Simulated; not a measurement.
# O2Ag2Cs2GeRbI3, r2SCAN: a self-consistent calculation at fixed positions

Program: an electronic-structure code (development build), plane waves with its own PAW datasets. The cell is a stack of two films. It was generated, and needn't be a real material.

## Input

Lengths are in Å, energies in eV and positions fractional. Keys for the starting density, mixing and convergence are left out.

```yaml
crystal:
  lattice:
    - [5.696229, -0.01603, 0.017576]
    - [-0.014905, 5.639513, 0.01832]
    - [0.035459, 0.039751, 12.032585]
  atoms:
    - { symbol: O, position: [0.676479, 0.616501, 0.312112] }
    - { symbol: O, position: [0.777315, 0.092642, 0.027841] }
    - { symbol: Ag, position: [0.480609, 0.863005, 0.379595] }
    - { symbol: Ag, position: [0.491487, 0.349535, 0.378496] }
    - { symbol: Cs, position: [0.48313, 0.643835, 0.10396] }
    - { symbol: Cs, position: [0.964602, 0.100943, 0.2608] }
    - { symbol: Ge, position: [0.167625, 0.269171, 0.848714] }
    - { symbol: Rb, position: [0.669072, 0.745404, 0.603327] }
    - { symbol: I, position: [0.151924, 0.780765, 0.857251] }
    - { symbol: I, position: [0.174949, 0.267001, 0.577389] }
    - { symbol: I, position: [0.735663, 0.283796, 0.854453] }
kpoints:
  mp_grid: { grid: [3, 3, 2], shift: [0.5, 0.0, 0.0] }
magnetization:
  spin_polarized: false
scf:
  occupations: { method: fermi_dirac }
  lower_state_search: "off"
hamiltonian:
  pseudopotentials: { kind: paw }
  xc: r2scan
basis:
  ecutwfc: 500
```

## Result

- Free energy: -57880.6117 eV per cell, -5261.8738 eV per atom (its zero depends on the PAW datasets)
- Energy extrapolated to zero smearing: -57880.5490 eV per cell
- Valence electrons: 142
- k-points at the start of the run: 10
- Spin: not polarised

Electrons near each atom are the smooth valence density's integral over a sphere (radii in Å: O 0.95, Ag 1.40, Cs 1.40, Ge 1.40, Rb 1.40, I 1.40). The spheres may overlap, only waves up to 11 Å⁻¹ are summed, and the values aren't ionic charges.

| Atom | Electrons |
|---|---|
| O 1 | 5.64 |
| O 2 | 5.41 |
| Ag 3 | 18.24 |
| Ag 4 | 18.18 |
| Cs 5 | 6.70 |
| Cs 6 | 6.68 |
| Ge 7 | 12.72 |
| Rb 8 | 7.46 |
| I 9 | 15.12 |
| I 10 | 15.05 |
| I 11 | 15.12 |

Long-wave Fourier components of the smooth valence density, as its integral over the cell times exp(-iG·r), in electrons:

| h k l | d, Å | Re | Im |
|---|---|---|---|
| 0 0 1 | 12.032 | -10.2 | 4.31 |
| 0 0 2 | 6.016 | -2.48 | 51.9 |
| 1 0 0 | 5.696 | -18.8 | -6.43 |
| 0 1 0 | 5.639 | -0.53 | -18.5 |
| 1 0 1 | 5.160 | 38.4 | 40.5 |
| 1 0 -1 | 5.136 | 11.5 | -26.7 |
| 0 1 1 | 5.119 | 16.4 | -1.84 |
| 0 1 -1 | 5.093 | -11.0 | 3.00 |
| 1 0 2 | 4.149 | -2.46 | -20.2 |
| 0 1 2 | 4.128 | 8.87 | -2.89 |
| 1 0 -2 | 4.124 | -8.61 | 15.0 |
| 0 1 -2 | 4.101 | -4.19 | -2.82 |
| 1 -1 0 | 4.019 | 10.4 | 12.0 |
| 0 0 3 | 4.011 | -4.43 | 7.76 |

This state isn't known to be the ground state.
